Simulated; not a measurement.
# Mo2K4O8H, a composed functional: a self-consistent calculation at fixed positions

Program: an electronic-structure code (development build), plane waves with its own PAW datasets. The cell is a crystal's, with a point defect. It was generated, and needn't be a real material.

## Input

Lengths are in Å, energies in eV and positions fractional. Keys for the starting density, mixing and convergence are left out.

```yaml
crystal:
  lattice:
    - [-0.114797, 6.002916, -0.006099]
    - [6.164943, -3.11801, 0.099572]
    - [3.13227, -0.054989, -6.729697]
  atoms:
    - { symbol: Mo, position: [0.164715, 0.359433, 0.764798] }
    - { symbol: Mo, position: [0.819632, 0.648183, 0.232787] }
    - { symbol: K, position: [0.855737, 0.696683, 0.748348] }
    - { symbol: K, position: [0.156997, 0.306892, 0.258824] }
    - { symbol: K, position: [0.496386, 0.008956, 0.776792] }
    - { symbol: K, position: [0.502569, 0.980162, 0.229674] }
    - { symbol: O, position: [0.329062, 0.663182, 0.615743] }
    - { symbol: O, position: [0.664096, 0.33199, 0.385354] }
    - { symbol: O, position: [0.080021, 0.179846, 0.635423] }
    - { symbol: O, position: [0.905274, 0.814038, 0.367124] }
    - { symbol: O, position: [0.377501, 0.291284, 0.920823] }
    - { symbol: O, position: [0.09973, 0.714519, 0.07821] }
    - { symbol: O, position: [0.619614, 0.707185, 0.082789] }
    - { symbol: O, position: [0.920945, 0.291813, 0.919247] }
    - { symbol: H, position: [0.142849, 0.022273, 0.994101] }
kpoints:
  mp_grid: { grid: [4, 3, 3], shift: [0.0, 0.5, 0.5] }
magnetization:
  spin_polarized: false
scf:
  occupations: { method: fermi_dirac }
  lower_state_search: "off"
hamiltonian:
  pseudopotentials: { kind: paw }
  xc: { exchange: r2scan, correlation: pbe }
basis:
  ecutwfc: 500
```

## Result

- Free energy: -20675.9204 eV per cell, -1378.3947 eV per atom (its zero depends on the PAW datasets)
- Energy extrapolated to zero smearing: -20675.8572 eV per cell
- Valence electrons: 113
- k-points at the start of the run: 19
- Spin: not polarised

Electrons near each atom are the smooth valence density's integral over a sphere (radii in Å: Mo 1.40, K 1.40, O 0.95, H 0.66). The spheres may overlap, only waves up to 11 Å⁻¹ are summed, and the values aren't ionic charges.

| Atom | Electrons |
|---|---|
| Mo 1 | 15.05 |
| Mo 2 | 14.70 |
| K 3 | 7.86 |
| K 4 | 7.86 |
| K 5 | 7.85 |
| K 6 | 7.85 |
| O 7 | 5.81 |
| O 8 | 5.74 |
| O 9 | 5.82 |
| O 10 | 5.87 |
| O 11 | 5.73 |
| O 12 | 5.74 |
| O 13 | 5.83 |
| O 14 | 5.94 |
| H 15 | 0.57 |

Long-wave Fourier components of the smooth valence density, as its integral over the cell times exp(-iG·r), in electrons:

| h k l | d, Å | Re | Im |
|---|---|---|---|
| 0 0 1 | 6.778 | 9.04 | 0.04 |
| 0 1 0 | 5.575 | -10.1 | 0.80 |
| 0 1 1 | 5.558 | 15.0 | 0.23 |
| 1 -1 0 | 5.363 | 8.67 | 0.86 |
| 1 0 0 | 5.207 | 10.2 | -0.94 |
| 1 -1 -1 | 4.672 | 16.4 | 1.06 |
| 1 0 1 | 4.574 | 17.1 | 0.98 |
| 1 -1 1 | 3.856 | -17.6 | -2.14 |
| 1 0 -1 | 3.794 | -18.7 | -2.98 |
| 0 1 -1 | 3.639 | -16.2 | 0.56 |
| 0 1 2 | 3.625 | 20.2 | -0.45 |
| 1 -2 -1 | 3.401 | -11.7 | -0.22 |
| 0 0 2 | 3.389 | -27.0 | 0.67 |
| 1 1 1 | 3.284 | -9.55 | -0.87 |

This state isn't known to be the ground state.
